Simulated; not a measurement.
# Ir2S4, PBE with spin-orbit coupling: a self-consistent calculation at fixed positions

Program: an electronic-structure code (development build), plane waves with its own PAW datasets. The cell is a known structure type with other elements put in, at an estimated volume. It was generated, and needn't be a real material.

## Input

Lengths are in Å, energies in eV and positions fractional. Keys for the starting density, mixing and convergence are left out.

```yaml
crystal:
  lattice:
    - [3.3226714, 2.90116578, 0.0]
    - [3.3226714, -2.90116578, 0.0]
    - [0.0, 0.0, -9.31678579]
  atoms:
    - { symbol: Ir, position: [0.0, 0.0, 0.5], spin: 1, spin_axis: [0.75327, 0.65771, 0.0] }
    - { symbol: Ir, position: [0.5, 0.5, 0.0], spin: 1, spin_axis: [0.75327, 0.65771, 0.0] }
    - { symbol: S, position: [0.2, 0.8, 0.8719] }
    - { symbol: S, position: [0.3, 0.7, 0.3719] }
    - { symbol: S, position: [0.8, 0.2, 0.1281] }
    - { symbol: S, position: [0.7, 0.3, 0.6281] }
kpoints:
  mp_grid: { grid: [4, 4, 2], shift: [0.5, 0.5, 0.0] }
magnetization:
  noncollinear: true
  spin_orbit: true
scf:
  occupations: { method: fermi_dirac, width: 0.1233 }
hamiltonian:
  pseudopotentials: { kind: paw_fr }
  xc: pbe
basis:
  ecutwfc: 420
```

## Result

The moments were held by a constraint that the input above leaves out: spin_locking {"lock_directions": true}.

- Free energy: -27536.0082 eV per cell, -4589.3347 eV per atom (its zero depends on the PAW datasets)
- Energy extrapolated to zero smearing: -27535.8049 eV per cell
- Valence electrons: 58
- k-points at the start of the run: 16
- Spin: spinor wavefunctions
- Total spin moment of the cell: about (0.1, 0.1, 0.0) μB

Electrons near each atom are the smooth valence density's integral over a sphere (radii in Å: Ir 1.40, S 1.32). The spheres may overlap, only waves up to 11 Å⁻¹ are summed, and the values aren't ionic charges. The spin moments are the program's own, under a smooth weight round each atom that overlaps its neighbours', so an atom can show some of a neighbour's spin and they needn't add up to the total.

| Atom | Electrons | Spin moment (x, y, z), μB |
|---|---|---|
| Ir 1 | 15.94 | 0.02, 0.02, 0.00 |
| Ir 2 | 15.94 | 0.02, 0.02, 0.00 |
| S 3 | 5.29 | 0.00, 0.00, 0.00 |
| S 4 | 5.29 | 0.00, 0.00, 0.00 |
| S 5 | 5.29 | 0.00, 0.00, 0.00 |
| S 6 | 5.29 | 0.00, 0.00, 0.00 |

Long-wave Fourier components of the smooth valence density, as its integral over the cell times exp(-iG·r), in electrons:

| h k l | d, Å | Re | Im |
|---|---|---|---|
| 0 0 2 | 4.658 | 26.0 | 0.00 |
| 0 1 1 | 3.957 | -21.3 | 0.00 |
| 0 1 -1 | 3.957 | -21.3 | 0.00 |
| 1 0 1 | 3.957 | -21.3 | 0.00 |
| 1 0 -1 | 3.957 | -21.3 | 0.00 |
| 1 1 0 | 3.323 | 33.4 | 0.00 |
| 0 1 2 | 3.187 | -10.6 | 0.00 |
| 0 1 -2 | 3.187 | 10.6 | 0.00 |
| 1 0 2 | 3.187 | 10.6 | 0.00 |
| 1 0 -2 | 3.187 | -10.6 | 0.00 |
| 1 -1 0 | 2.901 | 11.3 | 0.00 |
| 1 -1 1 | 2.770 | 3.45 | 0.00 |
| 1 -1 -1 | 2.770 | -3.45 | 0.00 |
| 1 1 2 | 2.705 | 17.3 | 0.00 |
